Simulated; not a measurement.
# C2TiRb, a composed functional: a self-consistent calculation at fixed positions

Program: an electronic-structure code (development build), plane waves with its own PAW datasets. The cell is a known structure type with other elements put in, at an estimated volume. It was generated, and needn't be a real material.

## Input

Lengths are in Å, energies in eV and positions fractional. Keys for the starting density, mixing and convergence are left out.

```yaml
crystal:
  lattice:
    - [4.51030188, 0.0, 0.0]
    - [0.0, 4.51030188, 0.0]
    - [0.0, 0.0, 4.97212955]
  atoms:
    - { symbol: C, position: [0.0, 0.0, 0.378] }
    - { symbol: C, position: [0.0, 0.0, 0.622] }
    - { symbol: Ti, position: [0.0, 0.0, 0.0] }
    - { symbol: Rb, position: [0.5, 0.5, 0.5] }
kpoints:
  mp_grid: { grid: [4, 4, 4], shift: [0.5, 0.5, 0.5] }
magnetization:
  spin_polarized: false
scf:
  occupations: { method: fermi_dirac }
  lower_state_search: "off"
hamiltonian:
  pseudopotentials: { kind: paw }
  xc: { exchange: pbe, correlation: pbe }
basis:
  ecutwfc: 420
```

## Result

- Free energy: -6264.9330 eV per cell, -1566.2333 eV per atom (its zero depends on the PAW datasets)
- Energy extrapolated to zero smearing: -6264.8489 eV per cell
- Valence electrons: 29
- k-points at the start of the run: 6
- Spin: not polarised

Electrons near each atom are the smooth valence density's integral over a sphere (radii in Å: C 1.06, Ti 1.40, Rb 1.40). The spheres may overlap, only waves up to 11 Å⁻¹ are summed, and the values aren't ionic charges.

| Atom | Electrons |
|---|---|
| C 1 | 4.51 |
| C 2 | 4.51 |
| Ti 3 | 11.26 |
| Rb 4 | 7.47 |

Long-wave Fourier components of the smooth valence density, as its integral over the cell times exp(-iG·r), in electrons:

| h k l | d, Å | Re | Im |
|---|---|---|---|
| 0 0 1 | 4.972 | -1.81 | 0.00 |
| 0 1 0 | 4.510 | 9.69 | 0.00 |
| 1 0 0 | 4.510 | 9.69 | 0.00 |
| 0 1 1 | 3.341 | 8.74 | 0.00 |
| 0 1 -1 | 3.341 | 8.74 | 0.00 |
| 1 0 1 | 3.341 | 8.74 | 0.00 |
| 1 0 -1 | 3.341 | 8.74 | 0.00 |
| 1 1 0 | 3.189 | 17.3 | 0.00 |
| 1 -1 0 | 3.189 | 17.3 | 0.00 |
| 1 1 1 | 2.684 | 0.11 | 0.00 |
| 1 1 -1 | 2.684 | 0.11 | 0.00 |
| 1 -1 1 | 2.684 | 0.11 | 0.00 |
| 1 -1 -1 | 2.684 | 0.11 | 0.00 |
| 0 0 2 | 2.486 | 8.87 | 0.00 |

This state isn't known to be the ground state.
